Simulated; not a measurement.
# As2Mn2P7, r2SCAN: a self-consistent calculation at fixed positions

Program: an electronic-structure code (development build), plane waves with its own PAW datasets. The cell is a known structure type with other elements put in, then strained and with its atoms displaced. It was generated, and needn't be a real material.

## Input

Lengths are in Å, energies in eV and positions fractional. Keys for the starting density, mixing and convergence are left out.

```yaml
crystal:
  lattice:
    - [3.936881, 5.04098, 0.012055]
    - [3.878587, -4.996073, 0.003318]
    - [1.214274, 0.002366, -5.39199]
  atoms:
    - { symbol: As, position: [0.791392, 0.77336, 0.412373] }
    - { symbol: As, position: [0.227205, 0.229156, 0.594614] }
    - { symbol: Mn, position: [0.690377, 0.315072, 0.999386] }
    - { symbol: Mn, position: [0.308363, 0.69832, 0.002202] }
    - { symbol: P, position: [0.607311, 0.605775, 0.720581] }
    - { symbol: P, position: [0.39762, 0.3889, 0.289435] }
    - { symbol: P, position: [0.001241, 0.005454, 0.500026] }
    - { symbol: P, position: [0.610474, 0.934406, 0.215378] }
    - { symbol: P, position: [0.064549, 0.388137, 0.777073] }
    - { symbol: P, position: [0.394656, 0.090483, 0.780567] }
    - { symbol: P, position: [0.92164, 0.608446, 0.204542] }
kpoints:
  mp_grid: { grid: [3, 3, 4], shift: [0.5, 0.5, 0.0] }
magnetization:
  spin_polarized: false
scf:
  occupations: { method: fermi_dirac }
  lower_state_search: "off"
hamiltonian:
  pseudopotentials: { kind: paw }
  xc: r2scan
basis:
  ecutwfc: 500
```

## Result

- Free energy: -22831.4358 eV per cell, -2075.5851 eV per atom (its zero depends on the PAW datasets)
- Energy extrapolated to zero smearing: -22831.2602 eV per cell
- Valence electrons: 95
- k-points at the start of the run: 19
- Spin: not polarised

Electrons near each atom are the smooth valence density's integral over a sphere (radii in Å: As 1.40, Mn 1.40, P 1.39). The spheres may overlap, only waves up to 11 Å⁻¹ are summed, and the values aren't ionic charges.

| Atom | Electrons |
|---|---|
| As 1 | 15.97 |
| As 2 | 16.24 |
| Mn 3 | 14.44 |
| Mn 4 | 14.24 |
| P 5 | 4.93 |
| P 6 | 5.07 |
| P 7 | 5.67 |
| P 8 | 4.66 |
| P 9 | 5.00 |
| P 10 | 5.12 |
| P 11 | 5.04 |

Long-wave Fourier components of the smooth valence density, as its integral over the cell times exp(-iG·r), in electrons:

| h k l | d, Å | Re | Im |
|---|---|---|---|
| 1 0 0 | 6.107 | -5.72 | 0.11 |
| 0 1 0 | 6.039 | -7.23 | -0.48 |
| 0 0 1 | 5.394 | 2.52 | 0.51 |
| 1 -1 0 | 5.018 | 10.8 | -2.55 |
| 1 0 1 | 4.443 | 0.43 | -0.17 |
| 0 1 1 | 4.422 | 2.29 | 0.21 |
| 1 1 0 | 3.814 | -4.21 | 0.63 |
| 1 0 -1 | 3.735 | -27.7 | 0.76 |
| 0 1 -1 | 3.716 | -27.2 | 0.67 |
| 1 -1 -1 | 3.677 | -39.6 | -0.80 |
| 1 -1 1 | 3.671 | -40.8 | 0.57 |
| 1 1 1 | 3.493 | 45.5 | -2.92 |
| 2 -1 0 | 3.077 | 22.1 | 0.49 |
| 2 0 0 | 3.054 | -28.3 | 2.21 |

This state isn't known to be the ground state.
